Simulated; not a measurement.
# ZnNiF3, HSE06: a self-consistent calculation at fixed positions

Program: an electronic-structure code (development build), plane waves with its own PAW datasets. The cell is a known structure type with other elements put in, then strained and with its atoms displaced. It was generated, and needn't be a real material.

## Input

Lengths are in Å, energies in eV and positions fractional. Keys for the starting density, mixing and convergence are left out.

```yaml
crystal:
  lattice:
    - [3.74474, 0.033377, 1.5e-05]
    - [0.033377, 3.549162, 0.02309]
    - [1.5e-05, 0.02309, 3.814734]
  atoms:
    - { symbol: Zn, position: [0.431792, 0.46354, 0.467533] }
    - { symbol: Ni, position: [0.130374, 0.055411, 0.946405], spin: 2.0 }
    - { symbol: F, position: [0.441555, 0.453368, 0.957311] }
    - { symbol: F, position: [0.937105, 0.437201, 0.459233] }
    - { symbol: F, position: [0.549253, 0.974928, 0.536682] }
kpoints:
  mp_grid: { grid: [5, 5, 5], shift: [0, 0, 0] }
magnetization:
  spin_polarized: true
scf:
  occupations: { method: gaussian, width: 0.1236 }
hamiltonian:
  pseudopotentials: { kind: paw }
  xc: hse06
basis:
  ecutwfc: 420
```

## Result

- Free energy: -11579.6454 eV per cell, -2315.9291 eV per atom (its zero depends on the PAW datasets)
- Energy extrapolated to zero smearing: -11579.6454 eV per cell
- Valence electrons: 51
- k-points at the start of the run: 63
- Spin: collinear
- Total spin moment of the cell: about 1.0 μB

Electrons near each atom are the smooth valence density's integral over a sphere (radii in Å: Zn 1.40, Ni 1.38, F 0.96). The spheres may overlap, only waves up to 11 Å⁻¹ are summed, and the values aren't ionic charges. The spin moments are the program's own, from other spheres that don't overlap.

| Atom | Electrons | Spin moment, μB |
|---|---|---|
| Zn 1 | 13.05 | 0.00 |
| Ni 2 | 17.41 | 0.88 |
| F 3 | 6.86 | 0.02 |
| F 4 | 6.83 | 0.01 |
| F 5 | 6.86 | 0.01 |

Long-wave Fourier components of the smooth valence density, as its integral over the cell times exp(-iG·r), in electrons:

| h k l | d, Å | Re | Im |
|---|---|---|---|
| 0 0 1 | 3.814 | -1.09 | 4.47 |
| 1 0 0 | 3.744 | -4.12 | -12.8 |
| 0 1 0 | 3.549 | -0.40 | -10.1 |
| 1 0 -1 | 2.672 | 7.83 | -11.7 |
| 1 0 1 | 2.672 | 13.9 | -10.1 |
| 0 1 1 | 2.615 | 14.6 | 3.85 |
| 1 1 0 | 2.599 | 6.58 | -6.80 |
| 0 1 -1 | 2.582 | 12.8 | -9.18 |
| 1 -1 0 | 2.552 | 14.3 | -1.55 |
| 1 1 1 | 2.157 | 12.0 | -8.12 |
| 1 1 -1 | 2.139 | 6.55 | -10.2 |
| 1 -1 -1 | 2.130 | 13.5 | -11.0 |
| 1 -1 1 | 2.112 | 16.0 | -4.39 |
| 0 0 2 | 1.907 | 23.8 | 11.0 |

This state isn't known to be the ground state.
